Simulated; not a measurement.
# Se7KP2Br, r2SCAN: a self-consistent calculation at fixed positions

Program: an electronic-structure code (development build), plane waves with its own PAW datasets. The cell is a known structure type with other elements put in, at an estimated volume. It was generated, and needn't be a real material.

## Input

Lengths are in Å, energies in eV and positions fractional. Keys for the starting density, mixing and convergence are left out.

```yaml
crystal:
  lattice:
    - [4.604184, 5.24499, 0.0]
    - [4.604184, -5.24499, 0.0]
    - [1.028804, 0.0, -6.565337]
  atoms:
    - { symbol: Se, position: [0.7083, 0.6281, 0.296] }
    - { symbol: Se, position: [0.3719, 0.2917, 0.704] }
    - { symbol: Se, position: [0.8905, 0.5137, 0.824] }
    - { symbol: Se, position: [0.4863, 0.1095, 0.176] }
    - { symbol: K, position: [0.916, 0.084, 0.5] }
    - { symbol: P, position: [0.9627, 0.6395, 0.0868] }
    - { symbol: P, position: [0.3605, 0.0373, 0.9132] }
    - { symbol: Br, position: [0.5, 0.5, 0.0] }
    - { symbol: Se, position: [0.0375, 0.9625, 0.0] }
    - { symbol: Se, position: [0.1772, 0.5294, 0.2538] }
    - { symbol: Se, position: [0.4706, 0.8228, 0.7462] }
kpoints:
  mp_grid: { grid: [3, 3, 3], shift: [0.5, 0.5, 0.0] }
magnetization:
  spin_polarized: false
scf:
  occupations: { method: fermi_dirac }
  lower_state_search: "off"
hamiltonian:
  pseudopotentials: { kind: paw }
  xc: r2scan
basis:
  ecutwfc: 500
```

## Result

- Free energy: -44200.8778 eV per cell, -4018.2616 eV per atom (its zero depends on the PAW datasets)
- Energy extrapolated to zero smearing: -44200.7951 eV per cell
- Valence electrons: 138
- k-points at the start of the run: 10
- Spin: not polarised

Electrons near each atom are the smooth valence density's integral over a sphere (radii in Å: Se 1.40, K 1.40, P 1.39, Br 1.40). The spheres may overlap, only waves up to 11 Å⁻¹ are summed, and the values aren't ionic charges.

| Atom | Electrons |
|---|---|
| Se 1 | 15.11 |
| Se 2 | 15.11 |
| Se 3 | 15.11 |
| Se 4 | 15.11 |
| K 5 | 7.79 |
| P 6 | 5.40 |
| P 7 | 5.40 |
| Br 8 | 6.00 |
| Se 9 | 15.21 |
| Se 10 | 15.10 |
| Se 11 | 15.10 |

Long-wave Fourier components of the smooth valence density, as its integral over the cell times exp(-iG·r), in electrons:

| h k l | d, Å | Re | Im |
|---|---|---|---|
| 0 1 0 | 6.873 | -8.74 | 5.90 |
| 1 0 0 | 6.873 | -8.74 | -5.90 |
| 0 0 1 | 6.565 | 23.5 | 0.00 |
| 1 -1 0 | 5.245 | 5.56 | -16.9 |
| 0 1 1 | 5.052 | 11.0 | 11.6 |
| 1 0 1 | 5.052 | 11.0 | -11.6 |
| 1 1 0 | 4.549 | -23.3 | 0.00 |
| 0 1 -1 | 4.492 | 0.88 | -0.92 |
| 1 0 -1 | 4.492 | 0.88 | 0.92 |
| 1 -1 1 | 4.098 | -3.73 | -20.3 |
| 1 -1 -1 | 4.098 | -3.73 | -20.3 |
| 1 1 1 | 4.043 | 19.5 | 0.00 |
| 1 1 -1 | 3.494 | -14.9 | 0.00 |
| 0 2 0 | 3.436 | 25.1 | -16.8 |

This state isn't known to be the ground state.
